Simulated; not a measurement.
# Au3Cd3Pb3, PBE: a self-consistent calculation at fixed positions

Program: an electronic-structure code (development build), plane waves with its own PAW datasets. The cell is a known structure type with other elements put in, at an estimated volume. It was generated, and needn't be a real material.

## Input

Lengths are in Å, energies in eV and positions fractional. Keys for the starting density, mixing and convergence are left out.

```yaml
crystal:
  lattice:
    - [7.762291, 0.0, 0.0]
    - [-3.881146, 6.722345, 0.0]
    - [0.0, 0.0, 4.081737]
  atoms:
    - { symbol: Au, position: [0.3333, 0.6667, 0.0] }
    - { symbol: Au, position: [0.6667, 0.3333, 0.0] }
    - { symbol: Cd, position: [0.25, 0.0, 0.0] }
    - { symbol: Cd, position: [0.75, 0.75, 0.0] }
    - { symbol: Cd, position: [0.0, 0.25, 0.0] }
    - { symbol: Au, position: [0.0, 0.0, 0.5] }
    - { symbol: Pb, position: [0.59, 0.0, 0.5] }
    - { symbol: Pb, position: [0.41, 0.41, 0.5] }
    - { symbol: Pb, position: [0.0, 0.59, 0.5] }
kpoints:
  mp_grid: { grid: [3, 3, 5], shift: [0.0, 0.0, 0.5] }
magnetization:
  spin_polarized: false
scf:
  occupations: { method: fermi_dirac }
  lower_state_search: "off"
hamiltonian:
  pseudopotentials: { kind: paw }
  xc: pbe
basis:
  ecutwfc: 420
```

## Result

- Free energy: -99931.4774 eV per cell, -11103.4975 eV per atom (its zero depends on the PAW datasets)
- Energy extrapolated to zero smearing: -99931.4019 eV per cell
- Valence electrons: 159
- k-points at the start of the run: 12
- Spin: not polarised

Electrons near each atom are the smooth valence density's integral over a sphere (radii in Å: Au 1.40, Cd 1.40, Pb 1.40). The spheres may overlap, only waves up to 11 Å⁻¹ are summed, and the values aren't ionic charges.

| Atom | Electrons |
|---|---|
| Au 1 | 17.80 |
| Au 2 | 17.80 |
| Cd 3 | 18.72 |
| Cd 4 | 18.72 |
| Cd 5 | 18.72 |
| Au 6 | 17.89 |
| Pb 7 | 11.94 |
| Pb 8 | 11.94 |
| Pb 9 | 11.94 |

Long-wave Fourier components of the smooth valence density, as its integral over the cell times exp(-iG·r), in electrons:

| h k l | d, Å | Re | Im |
|---|---|---|---|
| 1 0 0 | 6.722 | 9.93 | 0.00 |
| 0 1 0 | 6.722 | 9.93 | 0.00 |
| 1 -1 0 | 6.722 | 9.91 | 0.00 |
| 0 0 1 | 4.082 | 33.1 | 0.00 |
| 1 1 0 | 3.881 | 15.0 | -12.6 |
| 2 -1 0 | 3.881 | 15.0 | 12.6 |
| 1 -2 0 | 3.881 | 15.0 | -12.6 |
| 0 1 1 | 3.489 | -5.73 | 0.00 |
| 0 1 -1 | 3.489 | -5.73 | 0.00 |
| 1 0 1 | 3.489 | -5.73 | 0.00 |
| 1 0 -1 | 3.489 | -5.73 | 0.00 |
| 1 -1 1 | 3.489 | -5.74 | 0.00 |
| 1 -1 -1 | 3.489 | -5.74 | 0.00 |
| 2 0 0 | 3.361 | 0.96 | 0.00 |

This state isn't known to be the ground state.
